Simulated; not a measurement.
# Bi2Se2Te, BLYP: a self-consistent calculation at fixed positions

Program: an electronic-structure code (development build), plane waves with its own PAW datasets. The cell is strained, with displaced atoms. It was generated, and needn't be a real material.

## Input

Lengths are in Å, energies in eV and positions fractional. Keys for the starting density, mixing and convergence are left out.

```yaml
crystal:
  lattice:
    - [4.311564, 0.083246, 0.024539]
    - [-2.083689, 3.648889, 0.125129]
    - [-2.074774, 1.556919, 9.902049]
  atoms:
    - { symbol: Bi, position: [0.372734, 0.58037, 0.199602] }
    - { symbol: Bi, position: [0.644242, 0.437723, 0.795708] }
    - { symbol: Se, position: [0.225417, 0.812511, 0.620253] }
    - { symbol: Se, position: [0.753227, 0.211758, 0.366633] }
    - { symbol: Te, position: [0.987075, 0.980529, 0.999463] }
kpoints:
  mp_grid: { grid: [5, 5, 2], shift: [0.0, 0.0, 0.5] }
magnetization:
  spin_polarized: false
scf:
  occupations: { method: fermi_dirac }
  lower_state_search: "off"
hamiltonian:
  pseudopotentials: { kind: paw }
  xc: blyp
basis:
  ecutwfc: 420
```

## Result

- Free energy: -42809.1004 eV per cell, -8561.8201 eV per atom (its zero depends on the PAW datasets)
- Energy extrapolated to zero smearing: -42809.0989 eV per cell
- Valence electrons: 78
- k-points at the start of the run: 25
- Spin: not polarised

Electrons near each atom are the smooth valence density's integral over a sphere (radii in Å: Bi 1.40, Se 1.40, Te 1.40). The spheres may overlap, only waves up to 11 Å⁻¹ are summed, and the values aren't ionic charges.

| Atom | Electrons |
|---|---|
| Bi 1 | 12.68 |
| Bi 2 | 12.67 |
| Se 3 | 14.81 |
| Se 4 | 14.85 |
| Te 5 | 14.19 |

Long-wave Fourier components of the smooth valence density, as its integral over the cell times exp(-iG·r), in electrons:

| h k l | d, Å | Re | Im |
|---|---|---|---|
| 0 0 1 | 9.848 | 1.85 | -0.70 |
| 0 0 2 | 4.924 | -6.45 | -0.53 |
| 1 0 0 | 3.774 | 0.63 | 1.72 |
| 1 -1 -1 | 3.643 | 3.88 | 0.56 |
| 0 1 1 | 3.635 | -8.20 | 2.02 |
| 1 0 -1 | 3.624 | 1.78 | -0.29 |
| 0 1 0 | 3.620 | 1.51 | 1.70 |
| 1 -1 0 | 3.527 | -6.25 | -3.55 |
| 1 0 1 | 3.432 | 9.45 | 3.18 |
| 1 -1 -2 | 3.317 | 6.55 | 0.46 |
| 0 0 3 | 3.283 | 13.4 | 1.60 |
| 0 1 2 | 3.234 | 48.2 | 0.98 |
| 0 1 -1 | 3.201 | 8.88 | 0.77 |
| 1 0 -2 | 3.121 | 47.7 | -0.91 |

This state isn't known to be the ground state.
